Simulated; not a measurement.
# NBiCa3, r2SCAN: a self-consistent calculation at fixed positions

Program: an electronic-structure code (development build), plane waves with its own PAW datasets. The cell is strained, with displaced atoms. It was generated, and needn't be a real material.

## Input

Lengths are in Å, energies in eV and positions fractional. Keys for the starting density, mixing and convergence are left out.

```yaml
crystal:
  lattice:
    - [4.921506, -0.000116, 0.003713]
    - [-0.000116, 4.92077, 0.001421]
    - [0.003713, 0.001421, 4.934841]
  atoms:
    - { symbol: "N", position: [0.513218, 0.502147, 0.493041] }
    - { symbol: Bi, position: [0.998764, 0.00637, 0.0029] }
    - { symbol: Ca, position: [0.984436, 0.512695, 0.517179] }
    - { symbol: Ca, position: [0.498765, 0.001853, 0.508696] }
    - { symbol: Ca, position: [0.490153, 0.502975, 0.996914] }
kpoints:
  mp_grid: { grid: [4, 4, 4], shift: [0.0, 0.0, 0.5] }
magnetization:
  spin_polarized: false
scf:
  occupations: { method: cold, width: 0.0147 }
  lower_state_search: "off"
hamiltonian:
  pseudopotentials: { kind: paw }
  xc: r2scan
basis:
  ecutwfc: 500
```

## Result

- Free energy: -18266.8909 eV per cell, -3653.3782 eV per atom (its zero depends on the PAW datasets)
- Energy extrapolated to zero smearing: -18266.8909 eV per cell
- Valence electrons: 50
- k-points at the start of the run: 32
- Spin: not polarised

Electrons near each atom are the smooth valence density's integral over a sphere (radii in Å: N 1.02, Bi 1.40, Ca 1.40). The spheres may overlap, only waves up to 11 Å⁻¹ are summed, and the values aren't ionic charges.

| Atom | Electrons |
|---|---|
| N 1 | 4.77 |
| Bi 2 | 13.03 |
| Ca 3 | 8.52 |
| Ca 4 | 8.49 |
| Ca 5 | 8.49 |

Long-wave Fourier components of the smooth valence density, as the integral over the cell of the density times exp(-iG·r), in electrons:

| h k l | d, Å | Re | Im |
|---|---|---|---|
| 0 0 1 | 4.935 | -0.58 | 0.98 |
| 1 0 0 | 4.921 | -0.63 | 0.70 |
| 0 1 0 | 4.921 | -0.62 | 0.26 |
| 1 0 1 | 3.487 | 7.05 | -1.00 |
| 0 1 1 | 3.486 | 6.93 | -1.17 |
| 0 1 -1 | 3.483 | 7.04 | -0.29 |
| 1 0 -1 | 3.482 | 7.12 | -1.44 |
| 1 -1 0 | 3.480 | 7.09 | -0.57 |
| 1 1 0 | 3.480 | 7.00 | -0.51 |
| 1 1 1 | 2.846 | 20.1 | -0.65 |
| 1 -1 1 | 2.845 | 20.1 | 1.03 |
| 1 -1 -1 | 2.843 | 19.9 | 3.11 |
| 1 1 -1 | 2.842 | 20.1 | 1.45 |
| 0 0 2 | 2.467 | 22.9 | -1.32 |

This state isn't known to be the ground state.
